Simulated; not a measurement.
# Cu2Mn2Cl4, r2SCAN with spin-orbit coupling: a self-consistent calculation at fixed positions

Program: an electronic-structure code (development build), plane waves with its own PAW datasets. The cell is a known structure type with other elements put in, at an estimated volume. It was generated, and needn't be a real material.

## Input

Lengths are in Å, energies in eV and positions fractional. Keys for the starting density, mixing and convergence are left out.

```yaml
crystal:
  lattice:
    - [3.441533, 1.794824, 0.0]
    - [5.292007, -1.794825, -7.104058]
    - [1.850474, 3.589649, -7.104058]
  atoms:
    - { symbol: Cu, position: [0.0, 0.0, 0.5], spin: 1, spin_axis: [0.22645, 0.43928, -0.86934] }
    - { symbol: Cu, position: [0.5, 0.5, 0.0], spin: -1, spin_axis: [0.22645, 0.43928, -0.86934] }
    - { symbol: Mn, position: [0.0, 0.0, 0.0], spin: 4.5, spin_axis: [0.22645, 0.43928, -0.86934] }
    - { symbol: Mn, position: [0.5, 0.5, 0.5], spin: -4.5, spin_axis: [0.22645, 0.43928, -0.86934] }
    - { symbol: Cl, position: [0.1955, 0.6365, 0.2205] }
    - { symbol: Cl, position: [0.6955, 0.1365, 0.7205] }
    - { symbol: Cl, position: [0.3045, 0.8635, 0.2795] }
    - { symbol: Cl, position: [0.8045, 0.3635, 0.7795] }
kpoints:
  mp_grid: { grid: [5, 3, 3], shift: [0.0, 0.0, 0.0] }
magnetization:
  noncollinear: true
  spin_orbit: true
scf:
  occupations: { method: fermi_dirac }
hamiltonian:
  pseudopotentials: { kind: paw_fr }
  xc: r2scan
basis:
  ecutwfc: 500
```

## Result

- Free energy: -25397.9967 eV per cell, -3174.7496 eV per atom (its zero depends on the PAW datasets)
- Energy extrapolated to zero smearing: -25397.9381 eV per cell
- Valence electrons: 96
- k-points at the start of the run: 23
- Spin: spinor wavefunctions
- Total spin moment of the cell: about (0.0, 0.0, 0.0) μB

Electrons near each atom are the smooth valence density's integral over a sphere (radii in Å: Cu 1.40, Mn 1.40, Cl 1.28). The spheres may overlap, only waves up to 11 Å⁻¹ are summed, and the values aren't ionic charges. The spin moments are the program's own, under a smooth weight round each atom that overlaps its neighbours', so an atom can show some of a neighbour's spin and they needn't add up to the total.

| Atom | Electrons | Spin moment (x, y, z), μB |
|---|---|---|
| Cu 1 | 18.02 | 0.00, -0.01, 0.01 |
| Cu 2 | 18.02 | 0.00, 0.01, -0.01 |
| Mn 3 | 14.60 | 0.88, 1.71, -3.39 |
| Mn 4 | 14.60 | -0.88, -1.71, 3.39 |
| Cl 5 | 6.48 | -0.01, -0.01, 0.02 |
| Cl 6 | 6.48 | 0.01, 0.01, -0.02 |
| Cl 7 | 6.48 | 0.01, 0.01, -0.02 |
| Cl 8 | 6.48 | -0.01, -0.01, 0.02 |

Long-wave Fourier components of the smooth valence density, as its integral over the cell times exp(-iG·r), in electrons:

| h k l | d, Å | Re | Im |
|---|---|---|---|
| 0 1 1 | 7.104 | 6.83 | 0.00 |
| 0 2 2 | 3.552 | 50.1 | 0.00 |
| 1 2 1 | 3.358 | -14.5 | 0.00 |
| 1 1 0 | 3.330 | 60.2 | 0.00 |
| 0 1 -1 | 3.160 | -21.5 | 0.00 |
| 1 0 1 | 3.160 | -21.5 | 0.00 |
| 0 2 0 | 3.025 | 47.9 | 0.00 |
| 1 1 2 | 3.025 | 47.9 | 0.00 |
| 1 3 2 | 2.808 | 36.1 | 0.00 |
| 0 0 2 | 2.767 | 36.2 | 0.00 |
| 1 -1 0 | 2.767 | 36.2 | 0.00 |
| 1 0 -1 | 2.760 | 4.05 | 0.00 |
| 0 3 1 | 2.515 | -1.17 | 0.00 |
| 1 2 3 | 2.515 | -1.17 | 0.00 |

This state isn't known to be the ground state.
